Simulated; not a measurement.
# PbH, Hartree-Fock: a self-consistent calculation at fixed positions

Program: an electronic-structure code (development build), plane waves with its own PAW datasets. The cell is a known structure type with other elements put in, at an estimated volume. It was generated, and needn't be a real material.

## Input

Lengths are in Å, energies in eV and positions fractional. Keys for the starting density, mixing and convergence are left out.

```yaml
crystal:
  lattice:
    - [0.0, 2.721574, 2.721574]
    - [2.721574, 0.0, 2.721574]
    - [2.721574, 2.721574, 0.0]
  atoms:
    - { symbol: Pb, position: [0.0, 0.0, 0.0] }
    - { symbol: H, position: [0.5, 0.5, 0.5] }
kpoints:
  mp_grid: { grid: [4, 4, 4], shift: [0, 0, 0] }
magnetization:
  spin_polarized: false
scf:
  occupations: { method: fermi_dirac, width: 0.1185 }
hamiltonian:
  pseudopotentials: { kind: paw }
  xc: hf
basis:
  ecutwfc: 420
```

## Result

The hybrid ran on the mesh above. Its free energy and density were then corrected to a 6×6×6 mesh, by adding the change that a PBE run showed between the two meshes.

- Free energy: -11784.9469 eV per cell, -5892.4735 eV per atom (its zero depends on the PAW datasets)
- Valence electrons: 15
- k-points at the start of the run: 8
- Spin: not polarised

Electrons near each atom are the smooth valence density's integral over a sphere (radii in Å: Pb 1.40, H 0.66). The spheres may overlap, only waves up to 11 Å⁻¹ are summed, and the values aren't ionic charges.

| Atom | Electrons |
|---|---|
| Pb 1 | 11.76 |
| H 2 | 0.56 |

Long-wave Fourier components of the smooth valence density, as its integral over the cell times exp(-iG·r), in electrons:

| h k l | d, Å | Re | Im |
|---|---|---|---|
| 1 1 1 | 3.143 | 7.01 | 0.00 |
| 0 0 1 | 3.143 | 7.01 | 0.00 |
| 0 1 0 | 3.143 | 7.01 | 0.00 |
| 1 0 0 | 3.143 | 7.01 | 0.00 |
| 0 1 1 | 2.722 | 7.39 | 0.00 |
| 1 0 1 | 2.722 | 7.39 | 0.00 |
| 1 1 0 | 2.722 | 7.39 | 0.00 |
| 1 2 1 | 1.924 | 4.44 | 0.00 |
| 2 1 1 | 1.924 | 4.44 | 0.00 |
| 0 1 -1 | 1.924 | 4.44 | 0.00 |
| 1 0 -1 | 1.924 | 4.44 | 0.00 |
| 1 1 2 | 1.924 | 4.44 | 0.00 |
| 1 -1 0 | 1.924 | 4.44 | 0.00 |
| 0 2 1 | 1.641 | 2.66 | 0.00 |

A later search on this cell and these settings reached a lower state, so the state above isn't the ground state.
